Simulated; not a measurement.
# Sc4Pt6Si4, PBE: a self-consistent calculation at fixed positions

Program: an electronic-structure code (development build), plane waves with its own PAW datasets. The cell is strained, with displaced atoms. It was generated, and needn't be a real material.

## Input

Lengths are in Å, energies in eV and positions fractional. Keys for the starting density, mixing and convergence are left out.

```yaml
crystal:
  lattice:
    - [6.298395, -0.055295, -0.018792]
    - [-0.075602, 8.593604, 0.040466]
    - [-0.011936, 0.018798, 4.080395]
  atoms:
    - { symbol: Sc, position: [0.418684, 0.171793, 0.040316] }
    - { symbol: Sc, position: [0.581754, 0.872929, 0.985326] }
    - { symbol: Sc, position: [0.892331, 0.31597, 0.006996] }
    - { symbol: Sc, position: [0.110421, 0.674519, 0.002879] }
    - { symbol: Pt, position: [0.186222, 0.413553, 0.535198] }
    - { symbol: Pt, position: [0.81856, 0.593322, 0.498865] }
    - { symbol: Pt, position: [0.694112, 0.098873, 0.469293] }
    - { symbol: Pt, position: [0.312481, 0.908176, 0.522417] }
    - { symbol: Pt, position: [0.999857, 0.991416, 0.016884] }
    - { symbol: Pt, position: [0.499882, 0.505717, 0.006758] }
    - { symbol: Si, position: [0.115995, 0.143352, 0.538553] }
    - { symbol: Si, position: [0.922324, 0.864755, 0.476327] }
    - { symbol: Si, position: [0.630061, 0.361554, 0.480552] }
    - { symbol: Si, position: [0.428336, 0.646566, 0.526238] }
kpoints:
  mp_grid: { grid: [3, 2, 5], shift: [0.0, 0.0, 0.0] }
magnetization:
  spin_polarized: false
scf:
  occupations: { method: fermi_dirac }
  lower_state_search: "off"
hamiltonian:
  pseudopotentials: { kind: paw }
  xc: pbe
basis:
  ecutwfc: 420
```

## Result

- Free energy: -86238.9154 eV per cell, -6159.9225 eV per atom (its zero depends on the PAW datasets)
- Energy extrapolated to zero smearing: -86238.8627 eV per cell
- Valence electrons: 168
- k-points at the start of the run: 16
- Spin: not polarised

Electrons near each atom are the smooth valence density's integral over a sphere (radii in Å: Sc 1.40, Pt 1.40, Si 1.40). The spheres may overlap, only waves up to 11 Å⁻¹ are summed, and the values aren't ionic charges.

| Atom | Electrons |
|---|---|
| Sc 1 | 9.76 |
| Sc 2 | 9.75 |
| Sc 3 | 9.70 |
| Sc 4 | 9.63 |
| Pt 5 | 17.14 |
| Pt 6 | 17.26 |
| Pt 7 | 17.32 |
| Pt 8 | 17.35 |
| Pt 9 | 17.41 |
| Pt 10 | 17.27 |
| Si 11 | 3.96 |
| Si 12 | 4.20 |
| Si 13 | 4.11 |
| Si 14 | 4.02 |

Long-wave Fourier components of the smooth valence density, as its integral over the cell times exp(-iG·r), in electrons:

| h k l | d, Å | Re | Im |
|---|---|---|---|
| 0 1 0 | 8.592 | 2.54 | -0.43 |
| 1 0 0 | 6.298 | -0.40 | 0.23 |
| 1 -1 0 | 5.122 | -3.21 | -0.44 |
| 1 1 0 | 5.037 | 5.30 | 2.18 |
| 0 2 0 | 4.296 | 33.0 | 0.41 |
| 0 0 1 | 4.080 | -3.22 | -1.32 |
| 0 1 1 | 3.699 | -0.45 | -4.14 |
| 0 1 -1 | 3.673 | 5.58 | 3.45 |
| 1 -2 0 | 3.578 | -27.5 | -0.82 |
| 1 2 0 | 3.520 | 22.5 | 0.41 |
| 1 0 -1 | 3.433 | -8.12 | -1.36 |
| 1 0 1 | 3.415 | 3.57 | 0.66 |
| 1 -1 -1 | 3.208 | 25.5 | 1.37 |
| 1 -1 1 | 3.176 | 19.0 | 0.35 |

This state isn't known to be the ground state.
